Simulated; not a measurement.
# Si2NdCo2, r2SCAN: a self-consistent calculation at fixed positions

Program: an electronic-structure code (development build), plane waves with its own PAW datasets. The cell is strained, with displaced atoms. It was generated, and needn't be a real material.

## Input

Lengths are in Å, energies in eV and positions fractional. Keys for the starting density, mixing and convergence are left out.

```yaml
crystal:
  lattice:
    - [0.012961, 3.973913, -0.001821]
    - [3.968458, 0.012961, -0.011459]
    - [2.005047, 1.995715, -4.976777]
  atoms:
    - { symbol: Si, position: [0.427336, 0.358868, 0.269547] }
    - { symbol: Si, position: [0.594232, 0.54045, 0.781867] }
    - { symbol: Nd, position: [0.009849, 0.993369, 0.979701], spin: 3.0 }
    - { symbol: Co, position: [0.725456, 0.264887, 0.519479], spin: 3.0 }
    - { symbol: Co, position: [0.249101, 0.74341, 0.473621], spin: 3.0 }
kpoints:
  mp_grid: { grid: [5, 5, 4], shift: [0.5, 0.5, 0.5] }
magnetization:
  spin_polarized: true
scf:
  occupations: { method: fermi_dirac }
hamiltonian:
  pseudopotentials: { kind: paw }
  xc: r2scan
basis:
  ecutwfc: 500
```

## Result

- Free energy: -18888.4837 eV per cell, -3777.6967 eV per atom (its zero depends on the PAW datasets)
- Energy extrapolated to zero smearing: -18888.4357 eV per cell
- Valence electrons: 56
- k-points at the start of the run: 50
- Spin: collinear
- Total spin moment of the cell: about 3.2 μB

Electrons near each atom are the smooth valence density's integral over a sphere (radii in Å: Si 1.40, Nd 1.40, Co 1.39). The spheres may overlap, only waves up to 11 Å⁻¹ are summed, and the values aren't ionic charges. The spin moments are the program's own, from other spheres that don't overlap.

| Atom | Electrons | Spin moment, μB |
|---|---|---|
| Si 1 | 4.01 | -0.01 |
| Si 2 | 3.86 | 0.00 |
| Nd 3 | 11.60 | 3.02 |
| Co 4 | 17.07 | -0.69 |
| Co 5 | 16.87 | 0.80 |

Long-wave Fourier components of the smooth valence density, as its integral over the cell times exp(-iG·r), in electrons:

| h k l | d, Å | Re | Im |
|---|---|---|---|
| 0 0 1 | 4.970 | -19.6 | 0.62 |
| 0 1 1 | 3.693 | 12.0 | 1.05 |
| 1 0 1 | 3.691 | 4.47 | 0.77 |
| 1 0 0 | 3.689 | 3.06 | -0.45 |
| 0 1 0 | 3.678 | 3.50 | -0.55 |
| 1 1 1 | 2.817 | -16.6 | -1.05 |
| 1 -1 0 | 2.799 | -16.5 | -3.89 |
| 0 1 2 | 2.551 | -2.14 | 1.38 |
| 1 0 2 | 2.546 | 10.8 | 1.20 |
| 1 0 -1 | 2.544 | 10.6 | -0.65 |
| 0 1 -1 | 2.536 | 3.83 | -0.05 |
| 0 0 2 | 2.485 | 25.2 | 2.56 |
| 1 1 2 | 2.456 | 25.6 | 3.24 |
| 1 1 0 | 2.446 | 27.5 | 1.23 |

A later search on this cell and these settings reached a state 4.1 meV per atom lower, so the state above isn't the ground state. An open f shell has many self-consistent states, and a run often ends in a higher one.
